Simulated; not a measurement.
# CsBr, r2SCAN: a self-consistent calculation at fixed positions

Program: an electronic-structure code (development build), plane waves with its own PAW datasets. The cell is a known structure type with other elements put in, at an estimated volume. It was generated, and needn't be a real material.

## Input

Lengths are in Å, energies in eV and positions fractional. Keys for the starting density, mixing and convergence are left out.

```yaml
crystal:
  lattice:
    - [0.0, 3.604704, 3.604704]
    - [3.604704, 0.0, 3.604704]
    - [3.604704, 3.604704, 0.0]
  atoms:
    - { symbol: Cs, position: [0.0, 0.0, 0.0] }
    - { symbol: Br, position: [0.5, 0.5, 0.5] }
kpoints:
  mp_grid: { grid: [4, 4, 4], shift: [0.0, 0.0, 0.0] }
magnetization:
  spin_polarized: false
scf:
  occupations: { method: fermi_dirac }
  lower_state_search: "off"
hamiltonian:
  pseudopotentials: { kind: paw }
  xc: r2scan
basis:
  ecutwfc: 500
```

## Result

- Free energy: -8482.8169 eV per cell, -4241.4084 eV per atom (its zero depends on the PAW datasets)
- Energy extrapolated to zero smearing: -8482.8169 eV per cell
- Valence electrons: 16
- k-points at the start of the run: 8
- Spin: not polarised

Electrons near each atom are the smooth valence density's integral over a sphere (radii in Å: Cs 1.40, Br 1.40). The spheres may overlap, only waves up to 11 Å⁻¹ are summed, and the values aren't ionic charges.

| Atom | Electrons |
|---|---|
| Cs 1 | 6.69 |
| Br 2 | 6.11 |

Long-wave Fourier components of the smooth valence density, as its integral over the cell times exp(-iG·r), in electrons:

| h k l | d, Å | Re | Im |
|---|---|---|---|
| 0 0 1 | 4.162 | 0.30 | 0.00 |
| 0 1 0 | 4.162 | 0.30 | 0.00 |
| 1 0 0 | 4.162 | 0.30 | 0.00 |
| 1 1 1 | 4.162 | 0.30 | 0.00 |
| 0 1 1 | 3.605 | 8.02 | 0.00 |
| 1 0 1 | 3.605 | 8.02 | 0.00 |
| 1 1 0 | 3.605 | 8.02 | 0.00 |
| 0 1 -1 | 2.549 | 3.93 | 0.00 |
| 1 0 -1 | 2.549 | 3.93 | 0.00 |
| 1 1 2 | 2.549 | 3.93 | 0.00 |
| 1 -1 0 | 2.549 | 3.93 | 0.00 |
| 1 2 1 | 2.549 | 3.93 | 0.00 |
| 2 1 1 | 2.549 | 3.93 | 0.00 |
| 0 1 2 | 2.174 | -0.05 | 0.00 |

This state isn't known to be the ground state.
